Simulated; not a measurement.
# Na2F12P2, PBE: a self-consistent calculation at fixed positions

Program: an electronic-structure code (development build), plane waves with its own PAW datasets. The cell is a slab in vacuum. It was generated, and needn't be a real material.

## Input

Lengths are in Å, energies in eV and positions fractional. Keys for the starting density, mixing and convergence are left out.

```yaml
crystal:
  lattice:
    - [5.234023, 0.0, 0.0]
    - [2.608061, -4.512843, 0.0]
    - [0.0, 0.0, 18.163487]
  atoms:
    - { symbol: Na, position: [0.536747, 0.550593, 0.036042] }
    - { symbol: Na, position: [0.864403, 0.89744, 0.267893] }
    - { symbol: F, position: [0.333708, 0.356702, 0.102041] }
    - { symbol: F, position: [0.686831, 0.694145, 0.332922] }
    - { symbol: F, position: [0.468558, 0.102758, 0.201915] }
    - { symbol: F, position: [0.778336, 0.429805, 0.434495] }
    - { symbol: F, position: [0.076964, 0.087514, 0.199021] }
    - { symbol: F, position: [0.387612, 0.424003, 0.439714] }
    - { symbol: F, position: [0.94914, 0.357861, 0.104152] }
    - { symbol: F, position: [0.264677, 0.690471, 0.343786] }
    - { symbol: F, position: [0.084523, 0.510601, 0.192659] }
    - { symbol: F, position: [0.395143, 0.836489, 0.432509] }
    - { symbol: F, position: [0.340327, 0.950645, 0.105149] }
    - { symbol: F, position: [0.675913, 0.259051, 0.337115] }
    - { symbol: P, position: [0.241612, 0.187005, 0.155575] }
    - { symbol: P, position: [0.545818, 0.564768, 0.385734] }
kpoints:
  mp_grid: { grid: [4, 4, 1], shift: [0.5, 0.5, 0.0] }
magnetization:
  spin_polarized: false
scf:
  occupations: { method: fermi_dirac }
  lower_state_search: "off"
hamiltonian:
  pseudopotentials: { kind: paw }
  xc: pbe
basis:
  ecutwfc: 420
```

## Result

- Free energy: -14184.5894 eV per cell, -886.5368 eV per atom (its zero depends on the PAW datasets)
- Energy extrapolated to zero smearing: -14184.5527 eV per cell
- Valence electrons: 112
- k-points at the start of the run: 8
- Spin: not polarised

Electrons near each atom are the smooth valence density's integral over a sphere (radii in Å: Na 1.40, F 0.96, P 1.39). The spheres may overlap, only waves up to 11 Å⁻¹ are summed, and the values aren't ionic charges.

| Atom | Electrons |
|---|---|
| Na 1 | 8.29 |
| Na 2 | 8.64 |
| F 3 | 6.97 |
| F 4 | 6.91 |
| F 5 | 7.11 |
| F 6 | 7.05 |
| F 7 | 7.02 |
| F 8 | 6.80 |
| F 9 | 6.91 |
| F 10 | 6.98 |
| F 11 | 6.92 |
| F 12 | 6.96 |
| F 13 | 7.05 |
| F 14 | 6.86 |
| P 15 | 15.99 |
| P 16 | 14.18 |

Long-wave Fourier components of the smooth valence density, as its integral over the cell times exp(-iG·r), in electrons:

| h k l | d, Å | Re | Im |
|---|---|---|---|
| 0 0 1 | 18.163 | -0.57 | -76.4 |
| 0 0 2 | 9.082 | -7.50 | -0.68 |
| 0 0 3 | 6.054 | -3.91 | -29.1 |
| 0 0 4 | 4.541 | -16.9 | 5.52 |
| 1 0 0 | 4.532 | -14.9 | -7.36 |
| 1 1 0 | 4.524 | 4.75 | -11.0 |
| 0 1 0 | 4.513 | -13.4 | -3.99 |
| 1 0 1 | 4.397 | 2.91 | -8.60 |
| 1 0 -1 | 4.397 | 10.7 | -13.4 |
| 1 1 1 | 4.390 | -13.9 | -1.05 |
| 1 1 -1 | 4.390 | -11.1 | -4.55 |
| 0 1 1 | 4.380 | 1.34 | -10.7 |
| 0 1 -1 | 4.380 | 6.79 | -12.2 |
| 1 0 2 | 4.055 | -37.3 | -16.2 |

This state isn't known to be the ground state.
